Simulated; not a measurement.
# Ag2Be4, a composed functional: a self-consistent calculation at fixed positions

Program: an electronic-structure code (development build), plane waves with its own PAW datasets. The cell is strained, with displaced atoms. It was generated, and needn't be a real material.

## Input

Lengths are in Å, energies in eV and positions fractional. Keys for the starting density, mixing and convergence are left out.

```yaml
crystal:
  lattice:
    - [0.022925, 3.152857, 3.156712]
    - [3.181025, -0.00308, 3.182716]
    - [3.172835, 3.170672, 0.00511]
  atoms:
    - { symbol: Ag, position: [0.94017, 0.054614, 0.958004] }
    - { symbol: Ag, position: [0.257568, 0.319205, 0.211499] }
    - { symbol: Be, position: [0.583578, 0.617003, 0.645265] }
    - { symbol: Be, position: [0.071403, 0.650908, 0.623856] }
    - { symbol: Be, position: [0.608635, 0.684461, 0.112181] }
    - { symbol: Be, position: [0.589462, 0.124657, 0.650706] }
kpoints:
  mp_grid: { grid: [3, 3, 3], shift: [0, 0, 0] }
magnetization:
  spin_polarized: false
scf:
  occupations: { method: fermi_dirac }
hamiltonian:
  pseudopotentials: { kind: paw }
  xc:
    exchange: pbe
    correlation: pbe
    exx: { coeff: 0.242, omega: 0.107 }
basis:
  ecutwfc: 420
```

## Result

The hybrid ran on the mesh above. Its free energy and density were then corrected to a 5×5×5 mesh, by adding the change that a PBE run showed between the two meshes.

- Free energy: -15557.8919 eV per cell, -2592.9820 eV per atom (its zero depends on the PAW datasets)
- Valence electrons: 46
- k-points at the start of the run: 14
- Spin: not polarised

Electrons near each atom are the smooth valence density's integral over a sphere (radii in Å: Ag 1.40, Be 1.31). The spheres may overlap, only waves up to 11 Å⁻¹ are summed, and the values aren't ionic charges.

| Atom | Electrons |
|---|---|
| Ag 1 | 18.50 |
| Ag 2 | 18.47 |
| Be 3 | 2.30 |
| Be 4 | 2.17 |
| Be 5 | 2.21 |
| Be 6 | 2.23 |

Long-wave Fourier components of the smooth valence density, as its integral over the cell times exp(-iG·r), in electrons:

| h k l | d, Å | Re | Im |
|---|---|---|---|
| 0 1 0 | 3.669 | 6.50 | -16.2 |
| 1 1 1 | 3.664 | 15.7 | 16.9 |
| 0 0 1 | 3.657 | 16.2 | -8.58 |
| 1 0 0 | 3.629 | 11.1 | -7.84 |
| 1 1 0 | 3.167 | 1.21 | 6.56 |
| 0 1 1 | 3.165 | 0.35 | 1.45 |
| 1 0 1 | 3.163 | -2.62 | 5.25 |
| 1 2 1 | 2.250 | 17.2 | -6.66 |
| 0 1 -1 | 2.245 | 15.5 | -11.5 |
| 1 1 2 | 2.243 | 17.8 | 5.12 |
| 1 -1 0 | 2.232 | 16.1 | 9.94 |
| 2 1 1 | 2.231 | 16.7 | 3.11 |
| 1 0 -1 | 2.228 | 18.7 | -1.56 |
| 1 2 0 | 1.917 | 13.6 | 2.30 |

This state isn't known to be the ground state.
